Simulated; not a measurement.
# Bi2Ag2K4, PBE: a self-consistent calculation at fixed positions

Program: an electronic-structure code (development build), plane waves with its own PAW datasets. The cell is disordered. It was generated, and needn't be a real material.

## Input

Lengths are in Å, energies in eV and positions fractional. Keys for the starting density, mixing and convergence are left out.

```yaml
crystal:
  lattice:
    - [6.402757, 1.195227, 1.237109]
    - [-0.76514, 6.087015, 0.280444]
    - [0.275229, 0.224819, 8.043181]
  atoms:
    - { symbol: Bi, position: [0.627725, 0.826429, 0.489283] }
    - { symbol: Bi, position: [0.476882, 0.437763, 0.249127] }
    - { symbol: Ag, position: [0.743852, 0.652981, 0.824221] }
    - { symbol: Ag, position: [0.195266, 0.772083, 0.752584] }
    - { symbol: K, position: [0.840508, 0.134372, 0.975413] }
    - { symbol: K, position: [0.006098, 0.610943, 0.168646] }
    - { symbol: K, position: [0.019444, 0.160101, 0.496371] }
    - { symbol: K, position: [0.394294, 0.258745, 0.770206] }
kpoints:
  mp_grid: { grid: [3, 3, 3], shift: [0.5, 0.5, 0.5] }
magnetization:
  spin_polarized: false
scf:
  occupations: { method: methfessel_paxton, width: 0.0146 }
  lower_state_search: "off"
hamiltonian:
  pseudopotentials: { kind: paw }
  xc: pbe
basis:
  ecutwfc: 420
```

## Result

- Free energy: -46125.0382 eV per cell, -5765.6298 eV per atom (its zero depends on the PAW datasets)
- Energy extrapolated to zero smearing: -46125.0383 eV per cell
- Valence electrons: 104
- k-points at the start of the run: 14
- Spin: not polarised

Electrons near each atom are the smooth valence density's integral over a sphere (radii in Å: Bi 1.40, Ag 1.40, K 1.40). The spheres may overlap, only waves up to 11 Å⁻¹ are summed, and the values aren't ionic charges.

| Atom | Electrons |
|---|---|
| Bi 1 | 12.77 |
| Bi 2 | 12.78 |
| Ag 3 | 17.90 |
| Ag 4 | 17.93 |
| K 5 | 7.85 |
| K 6 | 7.86 |
| K 7 | 7.83 |
| K 8 | 7.83 |

Long-wave Fourier components of the smooth valence density, as the integral over the cell of the density times exp(-iG·r), in electrons:

| h k l | d, Å | Re | Im |
|---|---|---|---|
| 0 0 1 | 7.833 | -0.33 | 21.2 |
| 1 0 0 | 6.452 | -3.40 | 8.91 |
| 0 1 0 | 6.118 | -10.6 | 23.0 |
| 1 0 1 | 5.627 | 10.7 | 11.1 |
| 0 1 1 | 4.957 | -31.9 | 7.33 |
| 0 1 -1 | 4.697 | 8.94 | -10.8 |
| 1 1 0 | 4.561 | 2.46 | 1.27 |
| 1 0 -1 | 4.515 | 4.23 | -1.22 |
| 1 1 1 | 4.332 | 14.7 | 5.53 |
| 1 -1 0 | 4.327 | 14.6 | -5.77 |
| 1 -1 1 | 3.975 | 7.71 | -18.7 |
| 0 0 2 | 3.917 | -20.9 | 12.2 |
| 1 0 2 | 3.734 | -4.10 | 15.0 |
| 1 1 -1 | 3.641 | -2.93 | 9.93 |

This state isn't known to be the ground state.
